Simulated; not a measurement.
# IrMn3Pt, PBE with spin-orbit coupling: a self-consistent calculation at fixed positions

Program: an electronic-structure code (development build), plane waves with its own PAW datasets. The cell is a known structure type with other elements put in, at an estimated volume. It was generated, and needn't be a real material.

## Input

Lengths are in Å, energies in eV and positions fractional. Keys for the starting density, mixing and convergence are left out.

```yaml
crystal:
  lattice:
    - [4.126305, 0.0, 0.0]
    - [0.0, 4.126305, 0.0]
    - [0.0, 0.0, 4.126305]
  atoms:
    - { symbol: Ir, position: [0.0, 0.0, 0.0] }
    - { symbol: Mn, position: [0.0, 0.5, 0.5] }
    - { symbol: Mn, position: [0.5, 0.0, 0.5] }
    - { symbol: Mn, position: [0.5, 0.5, 0.0] }
    - { symbol: Pt, position: [0.5, 0.5, 0.5] }
kpoints:
  mp_grid: { grid: [4, 4, 4], shift: [0.0, 0.0, 0.0] }
magnetization:
  noncollinear: true
  spin_orbit: true
scf:
  occupations: { method: methfessel_paxton, width: 0.0167 }
hamiltonian:
  pseudopotentials: { kind: paw_fr }
  xc: pbe
basis:
  ecutwfc: 420
```

## Result

- Free energy: -36210.1105 eV per cell, -7242.0221 eV per atom (its zero depends on the PAW datasets)
- Energy extrapolated to zero smearing: -36210.1102 eV per cell
- Valence electrons: 80
- k-points at the start of the run: 10
- Spin: spinor wavefunctions, with every site's spin moment under 0.01 μB

Electrons near each atom are the smooth valence density's integral over a sphere (radii in Å: Ir 1.40, Mn 1.40, Pt 1.40). The spheres may overlap, only waves up to 11 Å⁻¹ are summed, and the values aren't ionic charges.

| Atom | Electrons |
|---|---|
| Ir 1 | 15.64 |
| Mn 2 | 15.74 |
| Mn 3 | 15.74 |
| Mn 4 | 15.74 |
| Pt 5 | 19.00 |

Long-wave Fourier components of the smooth valence density, as its integral over the cell times exp(-iG·r), in electrons:

| h k l | d, Å | Re | Im |
|---|---|---|---|
| 0 0 1 | 4.126 | -13.0 | 0.00 |
| 0 1 0 | 4.126 | -13.0 | 0.00 |
| 1 0 0 | 4.126 | -13.0 | 0.00 |
| 0 1 1 | 2.918 | 9.87 | 0.00 |
| 0 1 -1 | 2.918 | 9.87 | 0.00 |
| 1 0 1 | 2.918 | 9.87 | 0.00 |
| 1 0 -1 | 2.918 | 9.87 | 0.00 |
| 1 1 0 | 2.918 | 9.87 | 0.00 |
| 1 -1 0 | 2.918 | 9.87 | 0.00 |
| 1 1 1 | 2.382 | 25.6 | 0.00 |
| 1 1 -1 | 2.382 | 25.6 | 0.00 |
| 1 -1 1 | 2.382 | 25.6 | 0.00 |
| 1 -1 -1 | 2.382 | 25.6 | 0.00 |
| 0 0 2 | 2.063 | 35.9 | 0.00 |

A later search on this cell and these settings reached a state 202 meV per atom lower, so the state above isn't the ground state.
